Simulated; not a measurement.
# La2P2Se6, PBE0: a self-consistent calculation at fixed positions

Program: an electronic-structure code (development build), plane waves with its own PAW datasets. The cell is a known structure type with other elements put in, then strained and with its atoms displaced. It was generated, and needn't be a real material.

## Input

Lengths are in Å, energies in eV and positions fractional. Keys for the starting density, mixing and convergence are left out.

```yaml
crystal:
  lattice:
    - [6.446268, 3.745864, -0.081496]
    - [6.392499, -3.660567, -0.034294]
    - [4.439509, 0.064881, -5.985522]
  atoms:
    - { symbol: La, position: [0.253202, 0.766535, 0.987739] }
    - { symbol: La, position: [0.748761, 0.241023, 0.987439] }
    - { symbol: P, position: [0.156942, 0.15411, 0.426052] }
    - { symbol: P, position: [0.852795, 0.847408, 0.5749] }
    - { symbol: Se, position: [0.788587, 0.207576, 0.510894] }
    - { symbol: Se, position: [0.224686, 0.793219, 0.491934] }
    - { symbol: Se, position: [0.195061, 0.196411, 0.686026] }
    - { symbol: Se, position: [0.798272, 0.803183, 0.335892] }
    - { symbol: Se, position: [0.321878, 0.322135, 0.053016] }
    - { symbol: Se, position: [0.682952, 0.680415, 0.944551] }
kpoints:
  mp_grid: { grid: [2, 2, 2], shift: [0, 0, 0] }
magnetization:
  spin_polarized: false
scf:
  occupations: { method: methfessel_paxton, width: 0.0108 }
hamiltonian:
  pseudopotentials: { kind: paw }
  xc: pbe0
basis:
  ecutwfc: 420
```

## Result

The hybrid ran on the mesh above. Its free energy and density were then corrected to a 3×3×3 mesh, by adding the change that a PBE run showed between the two meshes.

- Free energy: -46847.2143 eV per cell, -4684.7214 eV per atom (its zero depends on the PAW datasets)
- Valence electrons: 128
- k-points at the start of the run: 8
- Spin: not polarised

Electrons near each atom are the smooth valence density's integral over a sphere (radii in Å: La 1.40, P 1.39, Se 1.40). The spheres may overlap, only waves up to 11 Å⁻¹ are summed, and the values aren't ionic charges.

| Atom | Electrons |
|---|---|
| La 1 | 8.22 |
| La 2 | 8.22 |
| P 3 | 4.80 |
| P 4 | 4.85 |
| Se 5 | 15.13 |
| Se 6 | 15.12 |
| Se 7 | 15.23 |
| Se 8 | 15.20 |
| Se 9 | 15.26 |
| Se 10 | 15.23 |

Long-wave Fourier components of the smooth valence density, as its integral over the cell times exp(-iG·r), in electrons:

| h k l | d, Å | Re | Im |
|---|---|---|---|
| 1 1 1 | 6.106 | 2.78 | 1.29 |
| 1 0 0 | 6.012 | 6.76 | -0.03 |
| 0 1 0 | 5.991 | 10.2 | 0.01 |
| 0 0 1 | 5.945 | -5.04 | 2.65 |
| 1 0 1 | 5.300 | -13.5 | -0.22 |
| 0 1 1 | 5.205 | -11.0 | -1.12 |
| 1 1 0 | 5.121 | 0.21 | -1.67 |
| 2 1 1 | 3.725 | 19.6 | -0.59 |
| 1 1 2 | 3.724 | 37.1 | -0.17 |
| 1 -1 0 | 3.703 | 21.5 | 0.85 |
| 1 2 1 | 3.682 | 20.8 | -0.24 |
| 0 1 -1 | 3.642 | -34.4 | -1.85 |
| 1 0 -1 | 3.620 | -30.6 | -2.00 |
| 2 1 2 | 3.211 | 45.2 | -3.11 |

This state isn't known to be the ground state.
